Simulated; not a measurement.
# PbNiF6, r2SCAN +U: a self-consistent calculation at fixed positions

Program: an electronic-structure code (development build), plane waves with its own PAW datasets. The cell matches entry 1527520 of the Crystallography Open Database, at 1.006 times its volume per atom.

## Input

Lengths are in Å, energies in eV and positions fractional. Keys for the starting density, mixing and convergence are left out.

```yaml
crystal:
  lattice:
    - [2.60996644, 1.50686738, 4.67556702]
    - [-2.60996644, 1.50686738, 4.67556702]
    - [0.0, -3.01372474, 4.67556702]
  atoms:
    - { symbol: Pb, position: [0.5, 0.5, 0.5] }
    - { symbol: Ni, position: [0.0, 0.0, 0.0] }
    - { symbol: F, position: [0.239, 0.619, 0.902] }
    - { symbol: F, position: [0.902, 0.239, 0.619] }
    - { symbol: F, position: [0.619, 0.902, 0.239] }
    - { symbol: F, position: [0.761, 0.381, 0.098] }
    - { symbol: F, position: [0.098, 0.761, 0.381] }
    - { symbol: F, position: [0.381, 0.098, 0.761] }
kpoints:
  mp_grid: { grid: [4, 4, 4], shift: [0.5, 0.5, 0.5] }
magnetization:
  spin_polarized: true
scf:
  occupations: { method: gaussian, width: 0.1499 }
hamiltonian:
  pseudopotentials: { kind: paw }
  xc: r2scan
  hubbard:
    projectors: all-electron-ortho-atomic
    sites: [{ species: Ni, l: d, u_eff: 2.8 }]
total_charge: -2
basis:
  ecutwfc: 500
```

## Result

- Free energy: -22612.5927 eV per cell, -2826.5741 eV per atom (its zero depends on the PAW datasets)
- Energy extrapolated to zero smearing: -22612.5927 eV per cell
- Valence electrons: 76
- k-points at the start of the run: 12
- Spin: collinear
- Total spin moment of the cell: about 2.0 μB

Electrons near each atom are the smooth valence density's integral over a sphere (radii in Å: Pb 1.40, Ni 1.38, F 0.96). The spheres may overlap, only waves up to 11 Å⁻¹ are summed, and the values aren't ionic charges. The spin moments are the program's own, from other spheres that don't overlap.

| Atom | Electrons | Spin moment, μB |
|---|---|---|
| Pb 1 | 12.53 | 0.01 |
| Ni 2 | 17.96 | 1.68 |
| F 3 | 6.83 | 0.04 |
| F 4 | 6.83 | 0.04 |
| F 5 | 6.83 | 0.04 |
| F 6 | 6.83 | 0.04 |
| F 7 | 6.83 | 0.04 |
| F 8 | 6.83 | 0.04 |

Eigenvalues of the Hubbard occupation matrices (spin up; spin down):

- Ni 2 3d: 1.00 1.00 1.00 1.00 1.00; 0.14 0.14 1.00 1.00 1.00

Long-wave Fourier components of the smooth valence density, as its integral over the cell times exp(-iG·r), in electrons:

| h k l | d, Å | Re | Im |
|---|---|---|---|
| 1 1 1 | 4.676 | 7.65 | 0.00 |
| 0 0 1 | 4.303 | 7.26 | 0.00 |
| 1 0 0 | 4.303 | 7.26 | 0.00 |
| 0 1 0 | 4.303 | 7.26 | 0.00 |
| 1 0 1 | 3.800 | 27.1 | 0.00 |
| 1 1 0 | 3.800 | 27.1 | 0.00 |
| 0 1 1 | 3.800 | 27.1 | 0.00 |
| 1 1 2 | 2.771 | 17.2 | 0.00 |
| 2 1 1 | 2.771 | 17.2 | 0.00 |
| 1 2 1 | 2.771 | 17.2 | 0.00 |
| 0 1 -1 | 2.610 | 4.23 | 0.00 |
| 1 0 -1 | 2.610 | 4.23 | 0.00 |
| 1 -1 0 | 2.610 | 4.23 | 0.00 |
| 2 1 2 | 2.384 | 5.00 | 0.00 |

This state isn't known to be the ground state.
